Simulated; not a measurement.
# Se4VMo2, B3LYP: a self-consistent calculation at fixed positions

Program: an electronic-structure code (development build), plane waves with its own PAW datasets. The cell is a known structure type with other elements put in, at an estimated volume. It was generated, and needn't be a real material.

## Input

Lengths are in Å, energies in eV and positions fractional. Keys for the starting density, mixing and convergence are left out.

```yaml
crystal:
  lattice:
    - [0.0, 3.354258, 0.0]
    - [6.166403, 0.0, 0.0]
    - [-2.776146, 1.677129, -6.040442]
  atoms:
    - { symbol: Se, position: [0.3675, 0.9726, 0.265] }
    - { symbol: Se, position: [0.6325, 0.0274, 0.735] }
    - { symbol: V, position: [0.0, 0.0, 0.0] }
    - { symbol: Se, position: [0.8938, 0.4493, 0.2124] }
    - { symbol: Se, position: [0.1062, 0.5507, 0.7876] }
    - { symbol: Mo, position: [0.2561, 0.6904, 0.4878] }
    - { symbol: Mo, position: [0.7439, 0.3096, 0.5122] }
kpoints:
  mp_grid: { grid: [4, 2, 2], shift: [0, 0, 0] }
magnetization:
  spin_polarized: false
scf:
  occupations: { method: fermi_dirac }
hamiltonian:
  pseudopotentials: { kind: paw }
  xc: b3lyp
basis:
  ecutwfc: 420
```

## Result

The hybrid ran on the mesh above. Its free energy and density were then corrected to a 6×3×3 mesh, by adding the change that a BLYP run showed between the two meshes.

- Free energy: -34771.0990 eV per cell, -4967.2999 eV per atom (its zero depends on the PAW datasets)
- Valence electrons: 105
- k-points at the start of the run: 12
- Spin: not polarised

Electrons near each atom are the smooth valence density's integral over a sphere (radii in Å: Se 1.40, V 1.40, Mo 1.40). The spheres may overlap, only waves up to 11 Å⁻¹ are summed, and the values aren't ionic charges.

| Atom | Electrons |
|---|---|
| Se 1 | 15.31 |
| Se 2 | 15.31 |
| V 3 | 12.40 |
| Se 4 | 15.39 |
| Se 5 | 15.39 |
| Mo 6 | 12.84 |
| Mo 7 | 12.84 |

Long-wave Fourier components of the smooth valence density, as its integral over the cell times exp(-iG·r), in electrons:

| h k l | d, Å | Re | Im |
|---|---|---|---|
| 0 0 1 | 6.040 | -8.19 | 0.00 |
| 0 1 0 | 5.603 | 3.71 | 0.00 |
| 0 1 -1 | 5.377 | 12.8 | 0.00 |
| 0 1 1 | 3.452 | 6.32 | 0.00 |
| 0 1 -2 | 3.295 | 6.33 | 0.00 |
| 1 0 0 | 3.232 | 10.7 | 0.00 |
| 1 0 1 | 3.232 | 10.7 | 0.00 |
| 0 2 -1 | 3.079 | 2.69 | 0.00 |
| 0 0 2 | 3.020 | -17.3 | 0.00 |
| 1 1 0 | 2.946 | -0.88 | 0.00 |
| 1 -1 1 | 2.946 | -0.88 | 0.00 |
| 0 2 0 | 2.801 | 33.9 | 0.00 |
| 0 2 -2 | 2.689 | -40.9 | 0.00 |
| 1 1 1 | 2.673 | -39.5 | 0.00 |

This state isn't known to be the ground state.
